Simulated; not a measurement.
# BiAgK2Cl6, PBE: a self-consistent calculation at fixed positions

Program: an electronic-structure code (development build), plane waves with its own PAW datasets. The cell is a known structure type with other elements put in, at an estimated volume. It was generated, and needn't be a real material.

## Input

Lengths are in Å, energies in eV and positions fractional. Keys for the starting density, mixing and convergence are left out.

```yaml
crystal:
  lattice:
    - [0.0, 5.366417, 5.366417]
    - [5.366417, 0.0, 5.366417]
    - [5.366417, 5.366417, 0.0]
  atoms:
    - { symbol: Bi, position: [0.0, 0.0, 0.0] }
    - { symbol: Ag, position: [0.5, 0.5, 0.5] }
    - { symbol: K, position: [0.75, 0.75, 0.75] }
    - { symbol: K, position: [0.25, 0.25, 0.25] }
    - { symbol: Cl, position: [0.7522, 0.7522, 0.2478] }
    - { symbol: Cl, position: [0.2478, 0.2478, 0.7522] }
    - { symbol: Cl, position: [0.2478, 0.7522, 0.7522] }
    - { symbol: Cl, position: [0.7522, 0.2478, 0.2478] }
    - { symbol: Cl, position: [0.7522, 0.2478, 0.7522] }
    - { symbol: Cl, position: [0.2478, 0.7522, 0.2478] }
kpoints:
  mp_grid: { grid: [3, 3, 3], shift: [0.0, 0.0, 0.0] }
magnetization:
  spin_polarized: false
scf:
  occupations: { method: gaussian, width: 0.0227 }
  lower_state_search: "off"
hamiltonian:
  pseudopotentials: { kind: paw }
  xc: pbe
basis:
  ecutwfc: 420
```

## Result

- Free energy: -29552.3011 eV per cell, -2955.2301 eV per atom (its zero depends on the PAW datasets)
- Energy extrapolated to zero smearing: -29552.3011 eV per cell
- Valence electrons: 94
- k-points at the start of the run: 4
- Spin: not polarised

Electrons near each atom are the smooth valence density's integral over a sphere (radii in Å: Bi 1.40, Ag 1.40, K 1.40, Cl 1.28). The spheres may overlap, only waves up to 11 Å⁻¹ are summed, and the values aren't ionic charges.

| Atom | Electrons |
|---|---|
| Bi 1 | 12.64 |
| Ag 2 | 17.88 |
| K 3 | 7.75 |
| K 4 | 7.75 |
| Cl 5 | 6.22 |
| Cl 6 | 6.22 |
| Cl 7 | 6.22 |
| Cl 8 | 6.22 |
| Cl 9 | 6.22 |
| Cl 10 | 6.22 |

Long-wave Fourier components of the smooth valence density, as its integral over the cell times exp(-iG·r), in electrons:

| h k l | d, Å | Re | Im |
|---|---|---|---|
| 0 0 1 | 6.197 | -4.15 | 0.00 |
| 0 1 0 | 6.197 | -4.15 | 0.00 |
| 1 0 0 | 6.197 | -4.15 | 0.00 |
| 1 1 1 | 6.197 | -4.15 | 0.00 |
| 0 1 1 | 5.366 | 25.5 | 0.00 |
| 1 0 1 | 5.366 | 25.5 | 0.00 |
| 1 1 0 | 5.366 | 25.5 | 0.00 |
| 0 1 -1 | 3.795 | 26.7 | 0.00 |
| 1 0 -1 | 3.795 | 26.7 | 0.00 |
| 1 1 2 | 3.795 | 26.7 | 0.00 |
| 1 2 1 | 3.795 | 26.7 | 0.00 |
| 1 -1 0 | 3.795 | 26.7 | 0.00 |
| 2 1 1 | 3.795 | 26.7 | 0.00 |
| 0 1 2 | 3.236 | -5.00 | 0.00 |

This state isn't known to be the ground state.
